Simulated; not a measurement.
# C3Mo2Ho2, a composed functional +U: a self-consistent calculation at fixed positions

Program: an electronic-structure code (development build), plane waves with its own PAW datasets. The cell is strained, with displaced atoms. It was generated, and needn't be a real material.

## Input

Lengths are in Å, energies in eV and positions fractional. Keys for the starting density, mixing and convergence are left out.

```yaml
crystal:
  lattice:
    - [-0.015186, 3.281783, 0.016197]
    - [5.735271, -1.667456, 0.002307]
    - [2.046084, -0.035211, -5.169806]
  atoms:
    - { symbol: C, position: [0.75136, 0.504409, 0.724823] }
    - { symbol: C, position: [0.261381, 0.496247, 0.272182] }
    - { symbol: C, position: [0.998459, 0.995278, 0.999147] }
    - { symbol: Mo, position: [0.155494, 0.293921, 0.680634] }
    - { symbol: Mo, position: [0.854637, 0.701075, 0.330854] }
    - { symbol: Ho, position: [0.392241, 0.782053, 0.820283] }
    - { symbol: Ho, position: [0.606193, 0.229686, 0.16261] }
kpoints:
  mp_grid: { grid: [6, 4, 4], shift: [0.5, 0.5, 0.0] }
magnetization:
  spin_polarized: false
scf:
  occupations: { method: fermi_dirac }
hamiltonian:
  pseudopotentials: { kind: paw }
  xc: { exchange: { rpw86: 0.59, slater: 0.41 }, correlation: pbe }
  hubbard:
    projectors: all-electron-ortho-atomic
    sites:
      - { species: Ho, l: f, u_eff: 3.26 }
      - { species: Mo, l: d, u_eff: 2.34 }
basis:
  ecutwfc: 420
```

## Result

- Free energy: -33032.2002 eV per cell, -4718.8857 eV per atom (its zero depends on the PAW datasets)
- Energy extrapolated to zero smearing: -33032.0875 eV per cell
- Valence electrons: 82
- k-points at the start of the run: 48
- Spin: not polarised

Electrons near each atom are the smooth valence density's integral over a sphere (radii in Å: C 1.06, Mo 1.40, Ho 1.40). The spheres may overlap, only waves up to 11 Å⁻¹ are summed, and the values aren't ionic charges.

| Atom | Electrons |
|---|---|
| C 1 | 3.99 |
| C 2 | 3.92 |
| C 3 | 4.03 |
| Mo 4 | 13.16 |
| Mo 5 | 13.14 |
| Ho 6 | 19.17 |
| Ho 7 | 19.19 |

Eigenvalues of the Hubbard occupation matrices (for one spin):

- Mo 4 4d: 0.42 0.47 0.50 0.52 0.57
- Mo 5 4d: 0.42 0.47 0.49 0.52 0.57
- Ho 6 4f: 0.03 0.22 0.98 0.99 0.99 0.99 1.00
- Ho 7 4f: 0.03 0.22 0.98 0.99 0.99 0.99 1.00

Long-wave Fourier components of the smooth valence density, as the integral over the cell of the density times exp(-iG·r), in electrons:

| h k l | d, Å | Re | Im |
|---|---|---|---|
| 0 1 0 | 5.330 | -4.12 | -0.21 |
| 0 0 1 | 5.173 | 9.07 | 1.28 |
| 0 1 1 | 4.662 | -1.90 | -0.77 |
| 0 1 -1 | 3.176 | 18.2 | -2.97 |
| 1 -1 0 | 3.141 | -8.06 | -1.40 |
| 1 0 0 | 3.132 | -10.0 | -0.37 |
| 1 -1 -1 | 2.837 | 10.1 | 0.01 |
| 0 2 1 | 2.828 | -18.9 | 0.54 |
| 1 0 1 | 2.804 | 8.89 | -0.01 |
| 0 1 2 | 2.757 | -25.2 | -1.00 |
| 0 2 0 | 2.665 | -28.3 | 1.48 |
| 0 0 2 | 2.587 | -22.5 | -0.91 |
| 1 0 -1 | 2.570 | -28.9 | 0.82 |
| 1 -1 1 | 2.555 | -29.1 | -1.24 |

This state isn't known to be the ground state. Spin polarisation was switched off, and a magnetic state may lie much lower.
